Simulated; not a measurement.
# NaHgFe2Se6, PBE +U: a self-consistent calculation at fixed positions

Program: an electronic-structure code (development build), plane waves with its own PAW datasets. The cell is a crystal's, with a point defect. It was generated, and needn't be a real material.

## Input

Lengths are in Å, energies in eV and positions fractional. Keys for the starting density, mixing and convergence are left out.

```yaml
crystal:
  lattice:
    - [3.823811, -0.005242, -0.006846]
    - [1.920433, -6.15959, -0.005978]
    - [0.016274, -0.003733, -9.127898]
  atoms:
    - { symbol: Na, position: [0.756832, 0.505737, 0.748869] }
    - { symbol: Hg, position: [0.252153, 0.485999, 0.25244] }
    - { symbol: Fe, position: [0.99515, 0.00815, 0.994416] }
    - { symbol: Fe, position: [0.00125, 0.995532, 0.505422] }
    - { symbol: Se, position: [0.08446, 0.830028, 0.747072] }
    - { symbol: Se, position: [0.904873, 0.172665, 0.25181] }
    - { symbol: Se, position: [0.636103, 0.74228, 0.051536] }
    - { symbol: Se, position: [0.368931, 0.254549, 0.55688] }
    - { symbol: Se, position: [0.376803, 0.246238, 0.94154] }
    - { symbol: Se, position: [0.621769, 0.746412, 0.449699] }
kpoints:
  mp_grid: { grid: [5, 3, 2], shift: [0.0, 0.0, 0.0] }
magnetization:
  spin_polarized: false
scf:
  occupations: { method: fermi_dirac }
  lower_state_search: "off"
hamiltonian:
  pseudopotentials: { kind: paw }
  xc: pbe
  hubbard: { projectors: atomic, sites: [{ species: Fe, l: d, u_eff: 6.01 }] }
total_charge: -2
basis:
  ecutwfc: 420
```

## Result

- Free energy: -57048.5366 eV per cell, -5704.8537 eV per atom (its zero depends on the PAW datasets)
- Energy extrapolated to zero smearing: -57048.4196 eV per cell
- Valence electrons: 159
- k-points at the start of the run: 16
- Spin: not polarised

Electrons near each atom are the smooth valence density's integral over a sphere (radii in Å: Na 1.40, Hg 1.40, Fe 1.40, Se 1.40). The spheres may overlap, only waves up to 11 Å⁻¹ are summed, and the values aren't ionic charges.

| Atom | Electrons |
|---|---|
| Na 1 | 8.41 |
| Hg 2 | 18.57 |
| Fe 3 | 15.77 |
| Fe 4 | 15.80 |
| Se 5 | 15.06 |
| Se 6 | 15.05 |
| Se 7 | 15.00 |
| Se 8 | 15.02 |
| Se 9 | 15.06 |
| Se 10 | 15.04 |

Eigenvalues of the Hubbard occupation matrices (for one spin):

- Fe 3 3d: 0.38 0.39 0.95 0.97 0.98
- Fe 4 3d: 0.37 0.40 0.95 0.97 0.98

Long-wave Fourier components of the smooth valence density, as its integral over the cell times exp(-iG·r), in electrons:

| h k l | d, Å | Re | Im |
|---|---|---|---|
| 0 0 1 | 9.128 | -0.90 | -7.97 |
| 0 1 0 | 6.157 | 16.1 | -1.69 |
| 0 1 1 | 5.106 | -7.13 | 9.11 |
| 0 1 -1 | 5.102 | 8.00 | -11.5 |
| 0 0 2 | 4.564 | 18.4 | 0.24 |
| 0 1 2 | 3.668 | 35.4 | 2.26 |
| 0 1 -2 | 3.665 | 33.2 | 1.83 |
| 1 1 0 | 3.655 | 10.4 | 7.37 |
| 1 0 0 | 3.649 | 12.2 | -6.07 |
| 1 1 1 | 3.397 | -2.82 | 0.02 |
| 1 0 1 | 3.392 | 3.32 | 2.79 |
| 1 1 -1 | 3.389 | 1.28 | -0.49 |
| 1 0 -1 | 3.385 | -3.15 | 0.70 |
| 0 2 0 | 3.079 | -13.8 | -0.07 |

This state isn't known to be the ground state.
